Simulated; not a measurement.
# Sn4Hf4, PBEsol: a self-consistent calculation at fixed positions

Program: an electronic-structure code (development build), plane waves with its own PAW datasets. The cell is strained, with displaced atoms. It was generated, and needn't be a real material.

## Input

Lengths are in Å, energies in eV and positions fractional. Keys for the starting density, mixing and convergence are left out.

```yaml
crystal:
  lattice:
    - [5.5958, -0.067269, 0.057084]
    - [-0.067269, 5.660182, -0.021935]
    - [0.057084, -0.021935, 5.591191]
  atoms:
    - { symbol: Sn, position: [0.874991, 0.816524, 0.879806] }
    - { symbol: Sn, position: [0.641084, 0.186404, 0.370595] }
    - { symbol: Sn, position: [0.322657, 0.626297, 0.118224] }
    - { symbol: Sn, position: [0.163718, 0.335489, 0.633848] }
    - { symbol: Hf, position: [0.132252, 0.16654, 0.117281] }
    - { symbol: Hf, position: [0.35286, 0.886879, 0.666587] }
    - { symbol: Hf, position: [0.622434, 0.337011, 0.848322] }
    - { symbol: Hf, position: [0.84126, 0.608321, 0.364726] }
kpoints:
  mp_grid: { grid: [3, 3, 3], shift: [0.5, 0.0, 0.5] }
magnetization:
  spin_polarized: false
scf:
  occupations: { method: cold, width: 0.1186 }
  lower_state_search: "off"
hamiltonian:
  pseudopotentials: { kind: paw }
  xc: pbesol
basis:
  ecutwfc: 420
```

## Result

- Free energy: -86192.1247 eV per cell, -10774.0156 eV per atom (its zero depends on the PAW datasets)
- Energy extrapolated to zero smearing: -86192.1247 eV per cell
- Valence electrons: 160
- k-points at the start of the run: 14
- Spin: not polarised

Electrons near each atom are the smooth valence density's integral over a sphere (radii in Å: Sn 1.40, Hf 1.40). The spheres may overlap, only waves up to 11 Å⁻¹ are summed, and the values aren't ionic charges.

| Atom | Electrons |
|---|---|
| Sn 1 | 12.46 |
| Sn 2 | 12.56 |
| Sn 3 | 12.48 |
| Sn 4 | 12.53 |
| Hf 5 | 24.03 |
| Hf 6 | 23.99 |
| Hf 7 | 24.05 |
| Hf 8 | 24.00 |

Long-wave Fourier components of the smooth valence density, as its integral over the cell times exp(-iG·r), in electrons:

| h k l | d, Å | Re | Im |
|---|---|---|---|
| 0 1 0 | 5.659 | -5.79 | -11.8 |
| 1 0 0 | 5.594 | -0.62 | -3.22 |
| 0 0 1 | 5.590 | 4.95 | 6.21 |
| 1 -1 0 | 4.026 | -1.20 | -28.3 |
| 1 0 1 | 3.995 | 9.70 | -30.8 |
| 0 1 -1 | 3.992 | 3.95 | -24.7 |
| 0 1 1 | 3.962 | 1.39 | -3.40 |
| 1 1 0 | 3.932 | -3.89 | -19.4 |
| 1 0 -1 | 3.915 | -3.00 | 16.4 |
| 1 -1 1 | 3.298 | 32.8 | -8.51 |
| 1 -1 -1 | 3.237 | 18.2 | 22.1 |
| 1 1 1 | 3.230 | 21.7 | 20.2 |
| 1 1 -1 | 3.202 | 25.6 | -9.56 |
| 0 2 0 | 2.829 | -24.2 | -0.10 |

This state isn't known to be the ground state.
